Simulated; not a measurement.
# Tb, a composed functional: a self-consistent calculation at fixed positions

Program: an electronic-structure code (development build), plane waves with its own PAW datasets. The cell is a known structure type with other elements put in, then strained and with its atoms displaced. It was generated, and needn't be a real material.

## Input

Lengths are in Å, energies in eV and positions fractional. Keys for the starting density, mixing and convergence are left out.

```yaml
crystal:
  lattice:
    - [-0.048107, 2.338729, 2.443656]
    - [2.412486, -0.008188, 2.403737]
    - [2.415445, 2.301769, -0.011147]
  atoms:
    - { symbol: Tb, position: [0.901305, 0.100425, 0.950611] }
kpoints:
  mp_grid: { grid: [6, 6, 6], shift: [0.5, 0.0, 0.0] }
magnetization:
  spin_polarized: false
scf:
  occupations: { method: fermi_dirac }
  lower_state_search: standard
hamiltonian:
  pseudopotentials: { kind: paw }
  xc: { exchange: r2scan, correlation: pbe }
basis:
  ecutwfc: 500
```

## Result

- Free energy: -9949.7602 eV per cell, -9949.7602 eV per atom (its zero depends on the PAW datasets)
- Energy extrapolated to zero smearing: -9949.7059 eV per cell
- Valence electrons: 19
- k-points at the start of the run: 108
- Spin: not polarised

Electrons near each atom are the smooth valence density's integral over a sphere (radii in Å: Tb 1.40). The spheres may overlap, only waves up to 11 Å⁻¹ are summed, and the values aren't ionic charges.

| Atom | Electrons |
|---|---|
| Tb 1 | 16.92 |

Long-wave Fourier components of the smooth valence density, as its integral over the cell times exp(-iG·r), in electrons:

| h k l | d, Å | Re | Im |
|---|---|---|---|
| 1 0 0 | 2.814 | 8.89 | 6.35 |
| 0 0 1 | 2.756 | 10.2 | 3.28 |
| 0 1 0 | 2.753 | 8.67 | -6.33 |
| 1 1 1 | 2.741 | 10.2 | 3.15 |
| 0 1 1 | 2.437 | 9.17 | -3.05 |
| 1 1 0 | 2.429 | 9.63 | -0.10 |
| 1 0 1 | 2.324 | 5.51 | 7.40 |
| 1 0 -1 | 1.739 | 5.94 | 1.90 |
| 1 2 1 | 1.703 | 5.67 | -1.95 |
| 1 -1 0 | 1.698 | 1.88 | 5.67 |
| 2 1 1 | 1.689 | 3.58 | 4.70 |
| 0 1 -1 | 1.669 | 3.39 | -4.66 |
| 1 1 2 | 1.666 | 4.71 | 3.29 |
| 1 -1 -1 | 1.481 | 2.67 | 3.66 |

This state isn't known to be the ground state.
